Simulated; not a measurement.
# Au2Cl6Cs2, r2SCAN: a self-consistent calculation at fixed positions

Program: an electronic-structure code (development build), plane waves with its own PAW datasets. The cell is a known structure type with other elements put in, at an estimated volume. It was generated, and needn't be a real material.

## Input

Lengths are in Å, energies in eV and positions fractional. Keys for the starting density, mixing and convergence are left out.

```yaml
crystal:
  lattice:
    - [0.0, 7.388556, 0.0]
    - [7.388556, 0.0, 0.0]
    - [3.694278, 3.694278, -5.392469]
  atoms:
    - { symbol: Au, position: [0.0, 0.0, 0.0] }
    - { symbol: Au, position: [0.5, 0.5, 0.0] }
    - { symbol: Cl, position: [0.2258, 0.2258, 0.0] }
    - { symbol: Cl, position: [0.2258, 0.7742, 0.0] }
    - { symbol: Cl, position: [0.7742, 0.7742, 0.0] }
    - { symbol: Cl, position: [0.7742, 0.2258, 0.0] }
    - { symbol: Cl, position: [0.7139, 0.7139, 0.5722] }
    - { symbol: Cl, position: [0.2861, 0.2861, 0.4278] }
    - { symbol: Cs, position: [0.75, 0.25, 0.5] }
    - { symbol: Cs, position: [0.25, 0.75, 0.5] }
kpoints:
  mp_grid: { grid: [3, 3, 4], shift: [0.5, 0.5, 0.5] }
magnetization:
  spin_polarized: false
scf:
  occupations: { method: fermi_dirac, width: 0.013 }
  lower_state_search: "off"
hamiltonian:
  pseudopotentials: { kind: paw }
  xc: r2scan
basis:
  ecutwfc: 500
```

## Result

- Free energy: -44212.7110 eV per cell, -4421.2711 eV per atom (its zero depends on the PAW datasets)
- Energy extrapolated to zero smearing: -44212.7110 eV per cell
- Valence electrons: 98
- k-points at the start of the run: 12
- Spin: not polarised

Electrons near each atom are the smooth valence density's integral over a sphere (radii in Å: Au 1.40, Cl 1.28, Cs 1.40). The spheres may overlap, only waves up to 11 Å⁻¹ are summed, and the values aren't ionic charges.

| Atom | Electrons |
|---|---|
| Au 1 | 17.90 |
| Au 2 | 17.84 |
| Cl 3 | 6.22 |
| Cl 4 | 6.22 |
| Cl 5 | 6.22 |
| Cl 6 | 6.22 |
| Cl 7 | 6.27 |
| Cl 8 | 6.27 |
| Cs 9 | 6.67 |
| Cs 10 | 6.67 |

Long-wave Fourier components of the smooth valence density, as its integral over the cell times exp(-iG·r), in electrons:

| h k l | d, Å | Re | Im |
|---|---|---|---|
| 0 1 0 | 6.095 | 0.85 | 0.00 |
| 0 1 1 | 6.095 | 0.85 | 0.00 |
| 1 0 0 | 6.095 | 0.85 | 0.00 |
| 1 0 1 | 6.095 | 0.85 | 0.00 |
| 0 0 1 | 5.393 | 32.3 | 0.00 |
| 1 1 1 | 5.224 | 31.6 | 0.00 |
| 1 -1 0 | 5.224 | 31.6 | 0.00 |
| 1 1 0 | 3.752 | 28.1 | 0.00 |
| 1 1 2 | 3.752 | 28.1 | 0.00 |
| 1 -1 1 | 3.752 | 28.1 | 0.00 |
| 1 -1 -1 | 3.752 | 28.1 | 0.00 |
| 0 2 1 | 3.694 | 27.4 | 0.00 |
| 2 0 1 | 3.694 | 27.4 | 0.00 |
| 0 1 2 | 3.233 | 7.12 | 0.00 |

This state isn't known to be the ground state.
